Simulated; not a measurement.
# Pd8As4, a composed functional: a self-consistent calculation at fixed positions

Program: an electronic-structure code (development build), plane waves with its own PAW datasets. The cell is strained, with displaced atoms. It was generated, and needn't be a real material.

## Input

Lengths are in Å, energies in eV and positions fractional. Keys for the starting density, mixing and convergence are left out.

```yaml
crystal:
  lattice:
    - [3.203852, -0.104972, -0.105356]
    - [1.874368, -8.357468, 0.125063]
    - [0.213505, 0.138782, -6.795416]
  atoms:
    - { symbol: Pd, position: [0.915102, 0.066914, 0.978249] }
    - { symbol: Pd, position: [0.017713, 0.933416, 0.490989] }
    - { symbol: Pd, position: [0.14446, 0.646073, 0.914712] }
    - { symbol: Pd, position: [0.81448, 0.330573, 0.380821] }
    - { symbol: Pd, position: [0.328378, 0.350636, 0.01924] }
    - { symbol: Pd, position: [0.654438, 0.652339, 0.541758] }
    - { symbol: Pd, position: [0.63147, 0.819019, 0.165035] }
    - { symbol: Pd, position: [0.370661, 0.177092, 0.665678] }
    - { symbol: As, position: [0.490693, 0.889829, 0.815802] }
    - { symbol: As, position: [0.431065, 0.130231, 0.32658] }
    - { symbol: As, position: [0.215485, 0.562942, 0.275485] }
    - { symbol: As, position: [0.843549, 0.433176, 0.787813] }
kpoints:
  mp_grid: { grid: [6, 2, 3], shift: [0.0, 0.5, 0.5] }
magnetization:
  spin_polarized: false
scf:
  occupations: { method: fermi_dirac }
  lower_state_search: "off"
hamiltonian:
  pseudopotentials: { kind: paw }
  xc:
    exchange: { pbe: { weight: 1.0, kappa: 0.618, mu: 0.1386 } }
    correlation: pbesol
basis:
  ecutwfc: 420
```

## Result

- Free energy: -74616.7291 eV per cell, -6218.0608 eV per atom (its zero depends on the PAW datasets)
- Energy extrapolated to zero smearing: -74616.6588 eV per cell
- Valence electrons: 204
- k-points at the start of the run: 18
- Spin: not polarised

Electrons near each atom are the smooth valence density's integral over a sphere (radii in Å: Pd 1.40, As 1.40). The spheres may overlap, only waves up to 11 Å⁻¹ are summed, and the values aren't ionic charges.

| Atom | Electrons |
|---|---|
| Pd 1 | 17.50 |
| Pd 2 | 17.38 |
| Pd 3 | 17.62 |
| Pd 4 | 17.64 |
| Pd 5 | 17.70 |
| Pd 6 | 17.44 |
| Pd 7 | 17.43 |
| Pd 8 | 17.56 |
| As 9 | 14.41 |
| As 10 | 14.62 |
| As 11 | 14.31 |
| As 12 | 14.51 |

Long-wave Fourier components of the smooth valence density, as the integral over the cell of the density times exp(-iG·r), in electrons:

| h k l | d, Å | Re | Im |
|---|---|---|---|
| 0 1 0 | 8.286 | 1.91 | -2.61 |
| 0 0 1 | 6.780 | 2.65 | 1.02 |
| 0 1 -1 | 5.367 | -3.53 | 1.05 |
| 0 1 1 | 5.135 | -5.06 | 5.18 |
| 0 2 0 | 4.143 | -1.41 | -1.76 |
| 0 2 -1 | 3.608 | 1.02 | 3.51 |
| 0 2 1 | 3.466 | 6.34 | 14.2 |
| 0 0 2 | 3.390 | 9.65 | 22.1 |
| 0 1 -2 | 3.188 | -0.07 | 10.6 |
| 1 1 0 | 3.176 | -15.5 | 3.46 |
| 1 0 0 | 3.097 | -5.96 | -0.61 |
| 0 1 2 | 3.089 | 15.1 | -4.64 |
| 1 1 1 | 2.942 | 12.1 | 18.1 |
| 1 0 1 | 2.898 | 4.14 | -11.5 |

This state isn't known to be the ground state.
